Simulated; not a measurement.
# COH4, PBE: a self-consistent calculation at fixed positions

Program: an electronic-structure code (development build), plane waves with its own PAW datasets. The system is an isolated atom, molecule or cluster in a periodic box.

## Input

Lengths are in Å, energies in eV and positions fractional. Keys for the starting density, mixing and convergence are left out.

```yaml
crystal:
  lattice:
    - [13.483397, 0.0, 0.0]
    - [0.0, 14.388716, 0.0]
    - [0.0, 0.0, 13.738019]
  atoms:
    - { symbol: C, position: [0.50430697, 0.484070931, 0.493414388] }
    - { symbol: O, position: [0.513258027, 0.520431408, 0.574461419] }
    - { symbol: H, position: [0.433574525, 0.510716087, 0.448905152] }
    - { symbol: H, position: [0.506792639, 0.406294585, 0.487186151] }
    - { symbol: H, position: [0.566425475, 0.498416406, 0.425538581] }
    - { symbol: H, position: [0.532240194, 0.593705415, 0.560283733] }
kpoints:
  mp_grid: { grid: [1, 1, 1], shift: [0.0, 0.0, 0.0] }
magnetization:
  spin_polarized: false
scf:
  occupations: { method: fermi_dirac, width: 0.0841 }
  lower_state_search: "off"
hamiltonian:
  pseudopotentials: { kind: paw }
  xc: pbe
basis:
  ecutwfc: 420
```

## Result

- Free energy: -880.3321 eV per cell, -146.7220 eV per atom (its zero depends on the PAW datasets)
- Energy extrapolated to zero smearing: -880.3321 eV per cell
- Valence electrons: 14
- k-points at the start of the run: 1
- Spin: not polarised

Electrons near each atom are the smooth valence density's integral over a sphere (radii in Å: C 1.06, O 0.95, H 0.66). The spheres may overlap, only waves up to 11 Å⁻¹ are summed, and the values aren't ionic charges.

| Atom | Electrons |
|---|---|
| C 1 | 5.10 |
| O 2 | 6.08 |
| H 3 | 0.79 |
| H 4 | 0.84 |
| H 5 | 0.72 |
| H 6 | 0.77 |

Long-wave Fourier components of the smooth valence density, as its integral over the cell times exp(-iG·r), in electrons:

| h k l | d, Å | Re | Im |
|---|---|---|---|
| 0 1 0 | 14.389 | -13.4 | 0.33 |
| 0 0 1 | 13.738 | -12.8 | 2.07 |
| 1 0 0 | 13.483 | -13.5 | 0.80 |
| 0 1 1 | 9.936 | 11.7 | -2.20 |
| 0 1 -1 | 9.936 | 12.8 | 1.78 |
| 1 1 0 | 9.839 | 12.8 | -1.07 |
| 1 -1 0 | 9.839 | 13.0 | -0.45 |
| 1 0 1 | 9.623 | 12.1 | -2.78 |
| 1 0 -1 | 9.623 | 12.5 | 1.38 |
| 1 1 1 | 7.999 | -11.0 | 2.79 |
| 1 1 -1 | 7.999 | -12.4 | -1.08 |
| 1 -1 1 | 7.999 | -12.1 | 2.53 |
| 1 -1 -1 | 7.999 | -11.5 | -1.61 |
| 0 2 0 | 7.194 | 11.8 | -0.68 |

This state isn't known to be the ground state.
